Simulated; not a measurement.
# Cs2MoNaF6, PBE0: a self-consistent calculation at fixed positions

Program: an electronic-structure code (development build), plane waves with its own PAW datasets. The cell is a known structure type with other elements put in, then strained and with its atoms displaced. It was generated, and needn't be a real material.

## Input

Lengths are in Å, energies in eV and positions fractional. Keys for the starting density, mixing and convergence are left out.

```yaml
crystal:
  lattice:
    - [0.007055, 4.236117, 4.260743]
    - [4.257306, 0.006658, 4.26114]
    - [4.251974, 4.231181, 0.01199]
  atoms:
    - { symbol: Cs, position: [0.256319, 0.270648, 0.216358] }
    - { symbol: Cs, position: [0.70773, 0.774757, 0.730132] }
    - { symbol: Mo, position: [0.990219, 0.977195, 0.989517] }
    - { symbol: Na, position: [0.508922, 0.490362, 0.499867] }
    - { symbol: F, position: [0.754669, 0.235085, 0.269041] }
    - { symbol: F, position: [0.261863, 0.754984, 0.23059] }
    - { symbol: F, position: [0.249777, 0.756644, 0.802886] }
    - { symbol: F, position: [0.75726, 0.265554, 0.717215] }
    - { symbol: F, position: [0.237781, 0.236245, 0.735801] }
    - { symbol: F, position: [0.792829, 0.738057, 0.242079] }
kpoints:
  mp_grid: { grid: [2, 2, 2], shift: [0, 0, 0] }
magnetization:
  spin_polarized: false
scf:
  occupations: { method: fermi_dirac }
hamiltonian:
  pseudopotentials: { kind: paw }
  xc: pbe0
basis:
  ecutwfc: 420
```

## Result

The hybrid ran on the mesh above. Its free energy and density were then corrected to a 4×4×4 mesh, by adding the change that a PBE run showed between the two meshes.

- Free energy: -22648.9679 eV per cell, -2264.8968 eV per atom (its zero depends on the PAW datasets)
- Valence electrons: 83
- k-points at the start of the run: 8
- Spin: not polarised

Electrons near each atom are the smooth valence density's integral over a sphere (radii in Å: Cs 1.40, Mo 1.40, Na 1.40, F 0.96). The spheres may overlap, only waves up to 11 Å⁻¹ are summed, and the values aren't ionic charges.

| Atom | Electrons |
|---|---|
| Cs 1 | 6.75 |
| Cs 2 | 6.77 |
| Mo 3 | 13.21 |
| Na 4 | 8.78 |
| F 5 | 6.74 |
| F 6 | 6.75 |
| F 7 | 6.89 |
| F 8 | 6.77 |
| F 9 | 6.76 |
| F 10 | 6.84 |

Long-wave Fourier components of the smooth valence density, as its integral over the cell times exp(-iG·r), in electrons:

| h k l | d, Å | Re | Im |
|---|---|---|---|
| 1 1 1 | 4.912 | 7.84 | 2.42 |
| 0 1 0 | 4.902 | 3.49 | 0.91 |
| 1 0 0 | 4.901 | 3.42 | 0.77 |
| 0 0 1 | 4.894 | 3.90 | 0.31 |
| 1 1 0 | 4.255 | 19.9 | 1.13 |
| 0 1 1 | 4.251 | 20.2 | 7.93 |
| 1 0 1 | 4.230 | 19.4 | -6.51 |
| 1 2 1 | 3.012 | 9.46 | 3.83 |
| 2 1 1 | 3.004 | 8.69 | 1.76 |
| 1 0 -1 | 3.003 | 9.66 | -3.75 |
| 1 1 2 | 2.999 | 9.75 | 8.05 |
| 1 -1 0 | 2.998 | 8.69 | -1.50 |
| 0 1 -1 | 2.996 | 8.78 | 4.31 |
| 2 2 1 | 2.568 | -3.22 | 2.20 |

This state isn't known to be the ground state.
